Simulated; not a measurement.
# Zn2Cr4S7Se, PBE: a self-consistent calculation at fixed positions

Program: an electronic-structure code (development build), plane waves with its own PAW datasets. The cell is a crystal's, with a point defect. It was generated, and needn't be a real material.

## Input

Lengths are in Å, energies in eV and positions fractional. Keys for the starting density, mixing and convergence are left out.

```yaml
crystal:
  lattice:
    - [-0.311435, 4.946699, 4.918708]
    - [4.718816, -0.229877, 4.83715]
    - [4.703459, 4.849784, -0.21452]
  atoms:
    - { symbol: Zn, position: [0.122335, 0.127042, 0.127385] }
    - { symbol: Zn, position: [0.871172, 0.874481, 0.878821] }
    - { symbol: Cr, position: [0.494915, 0.504616, 0.497859], spin: 3.0 }
    - { symbol: Cr, position: [0.987171, 0.499797, 0.504142], spin: -3.0 }
    - { symbol: Cr, position: [0.498247, 0.483929, 0.008066], spin: -3.0 }
    - { symbol: Cr, position: [0.487927, 0.019243, 0.509125], spin: -3.0 }
    - { symbol: S, position: [0.266613, 0.251703, 0.254773] }
    - { symbol: S, position: [0.276268, 0.728043, 0.750147] }
    - { symbol: S, position: [0.272738, 0.243248, 0.721055] }
    - { symbol: S, position: [0.725826, 0.287463, 0.750117] }
    - { symbol: Se, position: [0.713147, 0.26581, 0.264573] }
    - { symbol: S, position: [0.747317, 0.733376, 0.740368] }
    - { symbol: S, position: [0.256031, 0.728385, 0.248088] }
    - { symbol: S, position: [0.742019, 0.751633, 0.264414] }
kpoints:
  mp_grid: { grid: [3, 3, 3], shift: [0.5, 0.5, 0.5] }
magnetization:
  spin_polarized: true
scf:
  occupations: { method: fermi_dirac }
hamiltonian:
  pseudopotentials: { kind: paw }
  xc: pbe
basis:
  ecutwfc: 420
```

## Result

- Free energy: -31941.3954 eV per cell, -2281.5282 eV per atom (its zero depends on the PAW datasets)
- Energy extrapolated to zero smearing: -31941.3888 eV per cell
- Valence electrons: 138
- k-points at the start of the run: 14
- Spin: collinear
- Total spin moment of the cell: about -6.0 μB

Electrons near each atom are the smooth valence density's integral over a sphere (radii in Å: Zn 1.40, Cr 1.40, S 1.32, Se 1.40). The spheres may overlap, only waves up to 11 Å⁻¹ are summed, and the values aren't ionic charges. The spin moments are the program's own, from other spheres that don't overlap.

| Atom | Electrons | Spin moment, μB |
|---|---|---|
| Zn 1 | 11.62 | -0.01 |
| Zn 2 | 11.60 | -0.01 |
| Cr 3 | 13.60 | 2.35 |
| Cr 4 | 13.38 | -2.61 |
| Cr 5 | 13.70 | -2.41 |
| Cr 6 | 13.64 | -2.35 |
| S 7 | 5.58 | 0.03 |
| S 8 | 5.46 | 0.02 |
| S 9 | 5.58 | 0.01 |
| S 10 | 5.54 | 0.01 |
| Se 11 | 15.42 | 0.01 |
| S 12 | 5.53 | 0.04 |
| S 13 | 5.46 | 0.01 |
| S 14 | 5.46 | 0.01 |

Long-wave Fourier components of the smooth valence density, as its integral over the cell times exp(-iG·r), in electrons:

| h k l | d, Å | Re | Im |
|---|---|---|---|
| 1 0 0 | 5.909 | -16.2 | 8.95 |
| 0 1 0 | 5.775 | -13.8 | -11.7 |
| 0 0 1 | 5.753 | -12.4 | -9.46 |
| 1 1 1 | 5.427 | 12.9 | -9.23 |
| 1 0 1 | 5.003 | 9.18 | 1.45 |
| 1 1 0 | 4.977 | 8.91 | 2.93 |
| 0 1 1 | 4.852 | -9.04 | 2.62 |
| 1 -1 0 | 3.607 | 10.8 | -7.42 |
| 1 0 -1 | 3.586 | 10.3 | -2.17 |
| 0 1 -1 | 3.582 | 27.1 | 0.38 |
| 2 1 1 | 3.477 | -10.1 | 3.29 |
| 1 2 1 | 3.372 | -26.7 | -4.12 |
| 1 1 2 | 3.372 | -26.3 | 3.31 |
| 1 -1 1 | 3.073 | 28.7 | 8.20 |

This state isn't known to be the ground state.
